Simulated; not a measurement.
# C2B4Li4, r2SCAN: a self-consistent calculation at fixed positions

Program: an electronic-structure code (development build), plane waves with its own PAW datasets. The cell is strained, with displaced atoms. It was generated, and needn't be a real material.

## Input

Lengths are in Å, energies in eV and positions fractional. Keys for the starting density, mixing and convergence are left out.

```yaml
crystal:
  lattice:
    - [4.148082, -0.000643, 0.003978]
    - [-0.000643, 4.140154, 0.00167]
    - [0.00683, 0.002867, 7.108322]
  atoms:
    - { symbol: C, position: [0.956439, 0.508001, 0.224918] }
    - { symbol: C, position: [0.543976, 0.987967, 0.769934] }
    - { symbol: B, position: [0.23609, 0.50931, 0.049983] }
    - { symbol: B, position: [0.482922, 0.690611, 0.957988] }
    - { symbol: B, position: [0.754188, 0.494431, 0.057529] }
    - { symbol: B, position: [0.502609, 0.28157, 0.961534] }
    - { symbol: Li, position: [0.958084, 0.961414, 0.519602] }
    - { symbol: Li, position: [0.489257, 0.498729, 0.465782] }
    - { symbol: Li, position: [0.532094, 0.985908, 0.202678] }
    - { symbol: Li, position: [0.997699, 0.528839, 0.796331] }
kpoints:
  mp_grid: { grid: [4, 4, 3], shift: [0.0, 0.0, 0.0] }
magnetization:
  spin_polarized: false
scf:
  occupations: { method: fermi_dirac, width: 0.0774 }
  lower_state_search: "off"
hamiltonian:
  pseudopotentials: { kind: paw }
  xc: r2scan
basis:
  ecutwfc: 500
```

## Result

- Free energy: -1943.3638 eV per cell, -194.3364 eV per atom (its zero depends on the PAW datasets)
- Energy extrapolated to zero smearing: -1943.3472 eV per cell
- Valence electrons: 32
- k-points at the start of the run: 26
- Spin: not polarised

Electrons near each atom are the smooth valence density's integral over a sphere (radii in Å: C 1.06, B 1.15, Li 1.40). The spheres may overlap, only waves up to 11 Å⁻¹ are summed, and the values aren't ionic charges.

| Atom | Electrons |
|---|---|
| C 1 | 3.83 |
| C 2 | 3.43 |
| B 3 | 3.72 |
| B 4 | 3.79 |
| B 5 | 3.99 |
| B 6 | 3.59 |
| Li 7 | 2.48 |
| Li 8 | 2.39 |
| Li 9 | 2.90 |
| Li 10 | 2.91 |

Long-wave Fourier components of the smooth valence density, as its integral over the cell times exp(-iG·r), in electrons:

| h k l | d, Å | Re | Im |
|---|---|---|---|
| 0 0 1 | 7.108 | 7.59 | -0.60 |
| 1 0 0 | 4.148 | -3.84 | 2.38 |
| 0 1 0 | 4.140 | -5.12 | 1.44 |
| 1 0 1 | 3.586 | -2.82 | -2.13 |
| 1 0 -1 | 3.580 | -3.55 | 1.49 |
| 0 1 1 | 3.579 | -4.71 | 3.07 |
| 0 1 -1 | 3.576 | -4.07 | -3.66 |
| 0 0 2 | 3.554 | 0.84 | -0.46 |
| 1 -1 0 | 2.931 | -3.79 | 0.34 |
| 1 1 0 | 2.930 | -3.60 | 1.56 |
| 1 1 1 | 2.711 | -4.86 | -0.66 |
| 1 -1 1 | 2.710 | -5.14 | -0.01 |
| 1 -1 -1 | 2.709 | -3.86 | -0.24 |
| 1 1 -1 | 2.707 | -2.63 | -0.85 |

This state isn't known to be the ground state.
